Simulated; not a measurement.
# Co6Zn2B4, r2SCAN: a self-consistent calculation at fixed positions

Program: an electronic-structure code (development build), plane waves with its own PAW datasets. The cell is a known structure type with other elements put in, at an estimated volume. It was generated, and needn't be a real material.

## Input

Lengths are in Å, energies in eV and positions fractional. Keys for the starting density, mixing and convergence are left out.

```yaml
crystal:
  lattice:
    - [0.0, 2.936124, 0.0]
    - [4.827432, -1.468062, 0.0]
    - [1.648365, 0.0, -8.404912]
  atoms:
    - { symbol: Co, position: [0.21879, 0.43758, 0.74873] }
    - { symbol: Co, position: [0.78121, 0.56242, 0.25127] }
    - { symbol: Co, position: [0.4968, 0.9936, 0.71032] }
    - { symbol: Co, position: [0.5032, 0.0064, 0.28968] }
    - { symbol: Co, position: [0.63894, 0.27788, 0.99695] }
    - { symbol: Co, position: [0.36106, 0.72212, 0.00305] }
    - { symbol: Zn, position: [0.13845, 0.2769, 0.47466] }
    - { symbol: Zn, position: [0.86155, 0.7231, 0.52534] }
    - { symbol: B, position: [0.155, 0.31, 0.1849] }
    - { symbol: B, position: [0.845, 0.69, 0.8151] }
    - { symbol: B, position: [0.0145, 0.029, 0.8881] }
    - { symbol: B, position: [0.9855, 0.971, 0.1119] }
kpoints:
  mp_grid: { grid: [6, 4, 2], shift: [0.5, 0.5, 0.5] }
magnetization:
  spin_polarized: false
scf:
  occupations: { method: fermi_dirac }
  lower_state_search: "off"
hamiltonian:
  pseudopotentials: { kind: paw }
  xc: r2scan
basis:
  ecutwfc: 500
```

## Result

- Free energy: -38067.4292 eV per cell, -3172.2858 eV per atom (its zero depends on the PAW datasets)
- Energy extrapolated to zero smearing: -38067.2279 eV per cell
- Valence electrons: 138
- k-points at the start of the run: 24
- Spin: not polarised

Electrons near each atom are the smooth valence density's integral over a sphere (radii in Å: Co 1.39, Zn 1.40, B 1.15). The spheres may overlap, only waves up to 11 Å⁻¹ are summed, and the values aren't ionic charges.

| Atom | Electrons |
|---|---|
| Co 1 | 17.14 |
| Co 2 | 17.14 |
| Co 3 | 17.07 |
| Co 4 | 17.07 |
| Co 5 | 17.27 |
| Co 6 | 17.27 |
| Zn 7 | 11.49 |
| Zn 8 | 11.49 |
| B 9 | 3.13 |
| B 10 | 3.13 |
| B 11 | 3.19 |
| B 12 | 3.19 |

Long-wave Fourier components of the smooth valence density, as its integral over the cell times exp(-iG·r), in electrons:

| h k l | d, Å | Re | Im |
|---|---|---|---|
| 0 0 1 | 8.405 | 8.11 | 0.00 |
| 0 1 0 | 4.737 | -3.76 | 0.00 |
| 0 1 1 | 4.515 | -1.86 | 0.00 |
| 0 0 2 | 4.202 | -8.90 | 0.00 |
| 0 1 -1 | 3.824 | -10.7 | 0.00 |
| 0 1 2 | 3.495 | 0.38 | 0.00 |
| 0 1 -2 | 2.881 | -9.84 | 0.00 |
| 1 0 0 | 2.804 | -21.0 | 0.00 |
| 1 -1 0 | 2.804 | -21.0 | 0.00 |
| 0 0 3 | 2.802 | 23.4 | 0.00 |
| 1 0 1 | 2.707 | 2.67 | 0.00 |
| 1 -1 -1 | 2.707 | 2.67 | 0.00 |
| 0 1 3 | 2.645 | 0.37 | 0.00 |
| 1 0 -1 | 2.616 | -36.8 | 0.00 |

This state isn't known to be the ground state.
